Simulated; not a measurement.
# Sn4Nb10Si2, PBE: a self-consistent calculation at fixed positions

Program: an electronic-structure code (development build), plane waves with its own PAW datasets. The cell matches entry 1528586 of the Crystallography Open Database, at 1.006 times its volume per atom.

## Input

Lengths are in Å, energies in eV and positions fractional. Keys for the starting density, mixing and convergence are left out.

```yaml
crystal:
  lattice:
    - [0.0, 0.0, 5.147586]
    - [5.280334, -5.280334, 2.573793]
    - [5.280334, 5.280334, -2.573793]
  atoms:
    - { symbol: Sn, position: [0.6683, 0.5, 0.8366] }
    - { symbol: Sn, position: [0.1683, 0.1634, 0.5] }
    - { symbol: Sn, position: [0.3317, 0.5, 0.1634] }
    - { symbol: Sn, position: [0.8317, 0.8366, 0.5] }
    - { symbol: Nb, position: [0.21346, 0.85692, 0.28384] }
    - { symbol: Nb, position: [0.07038, 0.71616, 0.85692] }
    - { symbol: Nb, position: [0.78654, 0.14308, 0.71616] }
    - { symbol: Nb, position: [0.92962, 0.28384, 0.14308] }
    - { symbol: Nb, position: [0.28654, 0.28384, 0.85692] }
    - { symbol: Nb, position: [0.42962, 0.85692, 0.71616] }
    - { symbol: Nb, position: [0.71346, 0.71616, 0.14308] }
    - { symbol: Nb, position: [0.57038, 0.14308, 0.28384] }
    - { symbol: Nb, position: [0.75, 0.5, 0.5] }
    - { symbol: Nb, position: [0.25, 0.5, 0.5] }
    - { symbol: Si, position: [0.25, 0.0, 0.0] }
    - { symbol: Si, position: [0.75, 0.0, 0.0] }
kpoints:
  mp_grid: { grid: [4, 3, 3], shift: [0.5, 0.0, 0.0] }
magnetization:
  spin_polarized: false
scf:
  occupations: { method: fermi_dirac }
  lower_state_search: "off"
hamiltonian:
  pseudopotentials: { kind: paw }
  xc: pbe
basis:
  ecutwfc: 420
```

## Result

- Free energy: -70896.8295 eV per cell, -4431.0518 eV per atom (its zero depends on the PAW datasets)
- Energy extrapolated to zero smearing: -70896.6705 eV per cell
- Valence electrons: 194
- k-points at the start of the run: 12
- Spin: not polarised

Electrons near each atom are the smooth valence density's integral over a sphere (radii in Å: Sn 1.40, Nb 1.40, Si 1.40). The spheres may overlap, only waves up to 11 Å⁻¹ are summed, and the values aren't ionic charges.

| Atom | Electrons |
|---|---|
| Sn 1 | 12.67 |
| Sn 2 | 12.67 |
| Sn 3 | 12.67 |
| Sn 4 | 12.67 |
| Nb 5 | 11.36 |
| Nb 6 | 11.36 |
| Nb 7 | 11.36 |
| Nb 8 | 11.36 |
| Nb 9 | 11.36 |
| Nb 10 | 11.36 |
| Nb 11 | 11.36 |
| Nb 12 | 11.36 |
| Nb 13 | 11.55 |
| Nb 14 | 11.55 |
| Si 15 | 3.82 |
| Si 16 | 3.82 |

Long-wave Fourier components of the smooth valence density, as its integral over the cell times exp(-iG·r), in electrons:

| h k l | d, Å | Re | Im |
|---|---|---|---|
| 0 0 1 | 7.468 | -9.73 | 0.00 |
| 0 1 0 | 7.468 | -9.73 | 0.00 |
| 0 1 1 | 5.280 | -8.45 | 0.00 |
| 0 1 -1 | 5.280 | -8.45 | 0.00 |
| 0 0 2 | 3.734 | -7.49 | 0.00 |
| 0 2 0 | 3.734 | -7.49 | 0.00 |
| 1 0 1 | 3.480 | -9.65 | 0.00 |
| 1 0 -2 | 3.480 | 9.65 | 0.00 |
| 1 1 1 | 3.480 | 9.65 | 0.00 |
| 1 1 -2 | 3.480 | -9.65 | 0.00 |
| 1 2 0 | 3.480 | -9.65 | 0.00 |
| 1 2 -1 | 3.480 | 9.65 | 0.00 |
| 1 -1 0 | 3.480 | 9.65 | 0.00 |
| 1 -1 -1 | 3.480 | -9.65 | 0.00 |

This state isn't known to be the ground state.
